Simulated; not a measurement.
# W4Se8Ga, a composed functional: a self-consistent calculation at fixed positions

Program: an electronic-structure code (development build), plane waves with its own PAW datasets. The cell is a known structure type with other elements put in, at an estimated volume. It was generated, and needn't be a real material.

## Input

Lengths are in Å, energies in eV and positions fractional. Keys for the starting density, mixing and convergence are left out.

```yaml
crystal:
  lattice:
    - [0.0, 5.176365, 5.176365]
    - [5.176365, 0.0, 5.176365]
    - [5.176365, 5.176365, 0.0]
  atoms:
    - { symbol: W, position: [0.3969, 0.3969, 0.3969] }
    - { symbol: W, position: [0.8093, 0.3969, 0.3969] }
    - { symbol: W, position: [0.3969, 0.3969, 0.8093] }
    - { symbol: W, position: [0.3969, 0.8093, 0.3969] }
    - { symbol: Se, position: [0.6357, 0.6357, 0.6357] }
    - { symbol: Se, position: [0.0929, 0.6357, 0.6357] }
    - { symbol: Se, position: [0.6357, 0.6357, 0.0929] }
    - { symbol: Se, position: [0.6357, 0.0929, 0.6357] }
    - { symbol: Se, position: [0.1344, 0.1344, 0.1344] }
    - { symbol: Se, position: [0.5968, 0.1344, 0.1344] }
    - { symbol: Se, position: [0.1344, 0.1344, 0.5968] }
    - { symbol: Se, position: [0.1344, 0.5968, 0.1344] }
    - { symbol: Ga, position: [0.0, 0.0, 0.0] }
kpoints:
  mp_grid: { grid: [3, 3, 3], shift: [0.0, 0.0, 0.0] }
magnetization:
  spin_polarized: false
scf:
  occupations: { method: fermi_dirac }
  lower_state_search: "off"
hamiltonian:
  pseudopotentials: { kind: paw }
  xc: { exchange: r2scan, correlation: pbe }
basis:
  ecutwfc: 500
```

## Result

- Free energy: -89198.3962 eV per cell, -6861.4151 eV per atom (its zero depends on the PAW datasets)
- Energy extrapolated to zero smearing: -89198.2786 eV per cell
- Valence electrons: 197
- k-points at the start of the run: 4
- Spin: not polarised

Electrons near each atom are the smooth valence density's integral over a sphere (radii in Å: W 1.40, Se 1.40, Ga 1.40). The spheres may overlap, only waves up to 11 Å⁻¹ are summed, and the values aren't ionic charges.

| Atom | Electrons |
|---|---|
| W 1 | 12.37 |
| W 2 | 12.37 |
| W 3 | 12.37 |
| W 4 | 12.37 |
| Se 5 | 15.27 |
| Se 6 | 15.27 |
| Se 7 | 15.27 |
| Se 8 | 15.27 |
| Se 9 | 15.18 |
| Se 10 | 15.18 |
| Se 11 | 15.18 |
| Se 12 | 15.18 |
| Ga 13 | 12.18 |

Long-wave Fourier components of the smooth valence density, as its integral over the cell times exp(-iG·r), in electrons:

| h k l | d, Å | Re | Im |
|---|---|---|---|
| 0 0 1 | 5.977 | -11.7 | -9.64 |
| 0 1 0 | 5.977 | -11.7 | -9.64 |
| 1 0 0 | 5.977 | -11.7 | -9.64 |
| 1 1 1 | 5.977 | -11.7 | 9.64 |
| 0 1 1 | 5.176 | 9.28 | 0.00 |
| 1 0 1 | 5.176 | 9.28 | 0.00 |
| 1 1 0 | 5.176 | 9.28 | 0.00 |
| 0 1 -1 | 3.660 | 14.0 | 0.00 |
| 1 0 -1 | 3.660 | 14.0 | 0.00 |
| 1 1 2 | 3.660 | 14.0 | 0.00 |
| 1 2 1 | 3.660 | 14.0 | 0.00 |
| 1 -1 0 | 3.660 | 14.0 | 0.00 |
| 2 1 1 | 3.660 | 14.0 | 0.00 |
| 0 1 2 | 3.122 | 16.2 | -10.7 |

This state isn't known to be the ground state.
